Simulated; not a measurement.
# Sn2S2Ni3, PBE +U: a self-consistent calculation at fixed positions

Program: an electronic-structure code (development build), plane waves with its own PAW datasets. The cell is strained, with displaced atoms. It was generated, and needn't be a real material.

## Input

Lengths are in Å, energies in eV and positions fractional. Keys for the starting density, mixing and convergence are left out.

```yaml
crystal:
  lattice:
    - [2.770667, 1.586321, 4.485243]
    - [-2.822941, 1.62137, 4.505142]
    - [0.004216, -3.201278, 4.492892]
  atoms:
    - { symbol: Sn, position: [0.497036, 0.480111, 0.515648] }
    - { symbol: S, position: [0.27508, 0.18222, 0.204579] }
    - { symbol: S, position: [0.781104, 0.776715, 0.812822] }
    - { symbol: Ni, position: [0.477516, 0.515233, 0.028799] }
    - { symbol: Ni, position: [0.006725, 0.47654, 0.477982] }
    - { symbol: Ni, position: [0.509946, 0.023957, 0.454195] }
    - { symbol: Sn, position: [0.967743, 0.016518, 0.013601] }
kpoints:
  mp_grid: { grid: [4, 4, 4], shift: [0.0, 0.0, 0.0] }
magnetization:
  spin_polarized: true
scf:
  occupations: { method: fermi_dirac }
hamiltonian:
  pseudopotentials: { kind: paw }
  xc: pbe
  hubbard:
    projectors: all-electron-ortho-atomic
    sites: [{ species: Ni, l: d, u_eff: 3.17 }]
basis:
  ecutwfc: 420
```

## Result

- Free energy: -31369.0615 eV per cell, -4481.2945 eV per atom (its zero depends on the PAW datasets)
- Energy extrapolated to zero smearing: -31369.0052 eV per cell
- Valence electrons: 94
- k-points at the start of the run: 36
- Spin: collinear, with every site's spin moment under 0.01 μB

Electrons near each atom are the smooth valence density's integral over a sphere (radii in Å: Sn 1.40, S 1.32, Ni 1.38). The spheres may overlap, only waves up to 11 Å⁻¹ are summed, and the values aren't ionic charges.

| Atom | Electrons |
|---|---|
| Sn 1 | 12.11 |
| S 2 | 5.73 |
| S 3 | 5.29 |
| Ni 4 | 17.97 |
| Ni 5 | 17.72 |
| Ni 6 | 18.16 |
| Sn 7 | 12.17 |

Long-wave Fourier components of the smooth valence density, as its integral over the cell times exp(-iG·r), in electrons:

| h k l | d, Å | Re | Im |
|---|---|---|---|
| 0 1 0 | 4.582 | -13.3 | -5.30 |
| 0 0 1 | 4.525 | -12.4 | -9.53 |
| 1 0 0 | 4.520 | -15.6 | 0.02 |
| 1 1 1 | 4.494 | 41.6 | 3.02 |
| 1 0 1 | 3.930 | -2.62 | 4.51 |
| 0 1 1 | 3.925 | -1.48 | 4.36 |
| 1 1 0 | 3.914 | -2.23 | 5.03 |
| 1 -1 0 | 2.797 | 5.68 | 4.56 |
| 0 1 -1 | 2.795 | 7.53 | 7.03 |
| 1 2 1 | 2.779 | 5.74 | -2.38 |
| 1 0 -1 | 2.765 | 5.82 | -3.86 |
| 1 1 2 | 2.758 | 5.42 | -15.1 |
| 2 1 1 | 2.753 | 4.70 | 3.50 |
| 1 -1 1 | 2.389 | 35.2 | 7.13 |

This state isn't known to be the ground state.
